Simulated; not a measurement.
# Au4Yb2, PBE: a self-consistent calculation at fixed positions

Program: an electronic-structure code (development build), plane waves with its own PAW datasets. The cell matches entry 1510477 of the Crystallography Open Database, at 1.020 times its volume per atom.

## Input

Lengths are in Å, energies in eV and positions fractional. Keys for the starting density, mixing and convergence are left out.

```yaml
crystal:
  lattice:
    - [-1.82837733, 1.82837733, 4.4703398]
    - [3.65675467, -3.65675467, 8.9406796]
    - [1.82837733, 1.82837733, -4.4703398]
  atoms:
    - { symbol: Au, position: [0.333, 0.1665, 0.0] }
    - { symbol: Au, position: [0.333, 0.6665, 0.0] }
    - { symbol: Au, position: [0.667, 0.3335, 0.0] }
    - { symbol: Au, position: [0.667, 0.8335, 0.0] }
    - { symbol: Yb, position: [0.0, 0.0, 0.0] }
    - { symbol: Yb, position: [0.0, 0.5, 0.0] }
kpoints:
  mp_grid: { grid: [5, 3, 7], shift: [0.0, 0.0, 0.0] }
magnetization:
  spin_polarized: true
scf:
  occupations: { method: fermi_dirac, width: 0.0188 }
hamiltonian:
  pseudopotentials: { kind: paw }
  xc: pbe
basis:
  ecutwfc: 420
```

## Result

- Free energy: -80191.5571 eV per cell, -13365.2595 eV per atom (its zero depends on the PAW datasets)
- Energy extrapolated to zero smearing: -80191.5540 eV per cell
- Valence electrons: 124
- k-points at the start of the run: 53
- Spin: collinear, with every site's spin moment under 0.01 μB

Electrons near each atom are the smooth valence density's integral over a sphere (radii in Å: Au 1.40, Yb 1.40). The spheres may overlap, only waves up to 11 Å⁻¹ are summed, and the values aren't ionic charges.

| Atom | Electrons |
|---|---|
| Au 1 | 17.90 |
| Au 2 | 17.90 |
| Au 3 | 17.90 |
| Au 4 | 17.90 |
| Yb 5 | 22.16 |
| Yb 6 | 22.16 |

Long-wave Fourier components of the smooth valence density, as its integral over the cell times exp(-iG·r), in electrons:

| h k l | d, Å | Re | Im |
|---|---|---|---|
| 1 2 -1 | 4.470 | 9.04 | 0.00 |
| 0 2 0 | 3.385 | 9.35 | 0.00 |
| 1 0 -1 | 3.385 | 9.35 | 0.00 |
| 1 0 0 | 3.385 | 9.35 | 0.00 |
| 0 2 -1 | 3.385 | 9.34 | 0.00 |
| 0 0 1 | 2.586 | 70.1 | 0.00 |
| 1 -2 0 | 2.586 | 70.1 | 0.00 |
| 1 4 -1 | 2.310 | 62.3 | 0.00 |
| 2 2 -2 | 2.310 | 62.3 | 0.00 |
| 2 2 -1 | 2.310 | 62.3 | 0.00 |
| 1 4 -2 | 2.310 | 62.3 | 0.00 |
| 1 2 0 | 2.238 | 9.78 | 0.00 |
| 0 4 -1 | 2.238 | 9.78 | 0.00 |
| 2 0 -1 | 2.238 | 9.78 | 0.00 |

This state isn't known to be the ground state.
